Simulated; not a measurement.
# YRu2Si2, a composed functional: a self-consistent calculation at fixed positions

Program: an electronic-structure code (development build), plane waves with its own PAW datasets. The cell is strained, with displaced atoms. It was generated, and needn't be a real material.

## Input

Lengths are in Å, energies in eV and positions fractional. Keys for the starting density, mixing and convergence are left out.

```yaml
crystal:
  lattice:
    - [-0.099475, 3.883606, -0.047482]
    - [4.206917, -0.099475, -0.038878]
    - [2.098332, 1.94655, -4.860038]
  atoms:
    - { symbol: "Y", position: [0.915423, 0.052667, 0.011417] }
    - { symbol: Ru, position: [0.839075, 0.221141, 0.445493] }
    - { symbol: Ru, position: [0.206233, 0.820858, 0.459443] }
    - { symbol: Si, position: [0.455324, 0.369247, 0.19951] }
    - { symbol: Si, position: [0.614785, 0.654213, 0.800921] }
kpoints:
  mp_grid: { grid: [5, 5, 4], shift: [0.0, 0.0, 0.5] }
magnetization:
  spin_polarized: false
scf:
  occupations: { method: cold, width: 0.0176 }
  lower_state_search: "off"
hamiltonian:
  pseudopotentials: { kind: paw }
  xc: { exchange: { rpbe: 0.33, slater: 0.67 }, correlation: lyp }
basis:
  ecutwfc: 420
```

## Result

- Free energy: -16499.7503 eV per cell, -3299.9501 eV per atom (its zero depends on the PAW datasets)
- Energy extrapolated to zero smearing: -16499.7502 eV per cell
- Valence electrons: 51
- k-points at the start of the run: 50
- Spin: not polarised

Electrons near each atom are the smooth valence density's integral over a sphere (radii in Å: Y 1.40, Ru 1.40, Si 1.40). The spheres may overlap, only waves up to 11 Å⁻¹ are summed, and the values aren't ionic charges.

| Atom | Electrons |
|---|---|
| Y 1 | 9.21 |
| Ru 2 | 15.79 |
| Ru 3 | 15.73 |
| Si 4 | 4.89 |
| Si 5 | 4.16 |

Long-wave Fourier components of the smooth valence density, as its integral over the cell times exp(-iG·r), in electrons:

| h k l | d, Å | Re | Im |
|---|---|---|---|
| 0 0 1 | 4.815 | -15.3 | -8.29 |
| 0 1 1 | 3.879 | -5.48 | -3.81 |
| 0 1 0 | 3.825 | 11.1 | -3.00 |
| 1 0 1 | 3.629 | -4.84 | 2.19 |
| 1 0 0 | 3.568 | 11.5 | 2.62 |
| 1 -1 0 | 2.924 | -8.80 | 3.70 |
| 1 1 1 | 2.783 | -11.5 | -0.36 |
| 0 1 2 | 2.575 | 9.59 | 0.99 |
| 0 1 -1 | 2.527 | 0.75 | 0.68 |
| 1 -1 1 | 2.504 | 14.6 | 6.47 |
| 1 0 2 | 2.503 | 8.85 | 3.79 |
| 1 -1 -1 | 2.494 | 14.0 | -0.26 |
| 1 0 -1 | 2.444 | -2.82 | 5.18 |
| 1 1 2 | 2.441 | 19.2 | 4.95 |

This state isn't known to be the ground state.
